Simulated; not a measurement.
# Pr3Ga3Mg3, PBE: a self-consistent calculation at fixed positions

Program: an electronic-structure code (development build), plane waves with its own PAW datasets. The cell matches entry 7222784 of the Crystallography Open Database, at 1.027 times its volume per atom.

## Input

Lengths are in Å, energies in eV and positions fractional. Keys for the starting density, mixing and convergence are left out.

```yaml
crystal:
  lattice:
    - [3.772871, 6.5348, 0.0]
    - [-3.772871, 6.5348, 0.0]
    - [0.0, 0.0, 4.571434]
  atoms:
    - { symbol: Pr, position: [0.4232, 0.5768, 0.0] }
    - { symbol: Pr, position: [0.5768, 0.0, 0.0] }
    - { symbol: Pr, position: [0.0, 0.4232, 0.0] }
    - { symbol: Ga, position: [0.0, 0.0, 0.0] }
    - { symbol: Ga, position: [0.3333, 0.3334, 0.5] }
    - { symbol: Ga, position: [0.6667, 0.6666, 0.5] }
    - { symbol: Mg, position: [0.7567, 0.2433, 0.5] }
    - { symbol: Mg, position: [0.2433, 0.0, 0.5] }
    - { symbol: Mg, position: [0.0, 0.7567, 0.5] }
kpoints:
  mp_grid: { grid: [3, 3, 4], shift: [0.0, 0.0, 0.5] }
magnetization:
  spin_polarized: false
scf:
  occupations: { method: fermi_dirac }
  lower_state_search: "off"
hamiltonian:
  pseudopotentials: { kind: paw }
  xc: pbe
basis:
  ecutwfc: 420
```

## Result

- Free energy: -37926.3355 eV per cell, -4214.0373 eV per atom (its zero depends on the PAW datasets)
- Energy extrapolated to zero smearing: -37925.5775 eV per cell
- Valence electrons: 108
- k-points at the start of the run: 8
- Spin: not polarised

Electrons near each atom are the smooth valence density's integral over a sphere (radii in Å: Pr 1.40, Ga 1.40, Mg 1.40). The spheres may overlap, only waves up to 11 Å⁻¹ are summed, and the values aren't ionic charges.

| Atom | Electrons |
|---|---|
| Pr 1 | 10.41 |
| Pr 2 | 10.41 |
| Pr 3 | 10.41 |
| Ga 4 | 12.04 |
| Ga 5 | 12.05 |
| Ga 6 | 12.05 |
| Mg 7 | 8.93 |
| Mg 8 | 8.93 |
| Mg 9 | 8.93 |

Long-wave Fourier components of the smooth valence density, as its integral over the cell times exp(-iG·r), in electrons:

| h k l | d, Å | Re | Im |
|---|---|---|---|
| 0 1 0 | 6.535 | 1.61 | 0.00 |
| 1 1 0 | 6.535 | 1.62 | 0.00 |
| 1 0 0 | 6.535 | 1.62 | 0.00 |
| 0 0 1 | 4.571 | -9.93 | 0.00 |
| 1 2 0 | 3.773 | 14.8 | -2.07 |
| 1 -1 0 | 3.773 | 14.8 | -2.07 |
| 2 1 0 | 3.773 | 14.8 | 2.07 |
| 0 1 1 | 3.746 | 6.30 | 0.00 |
| 0 1 -1 | 3.746 | 6.30 | 0.00 |
| 1 1 1 | 3.746 | 6.29 | 0.00 |
| 1 1 -1 | 3.746 | 6.29 | 0.00 |
| 1 0 1 | 3.746 | 6.29 | 0.00 |
| 1 0 -1 | 3.746 | 6.29 | 0.00 |
| 0 2 0 | 3.267 | 5.95 | 0.00 |

This state isn't known to be the ground state.
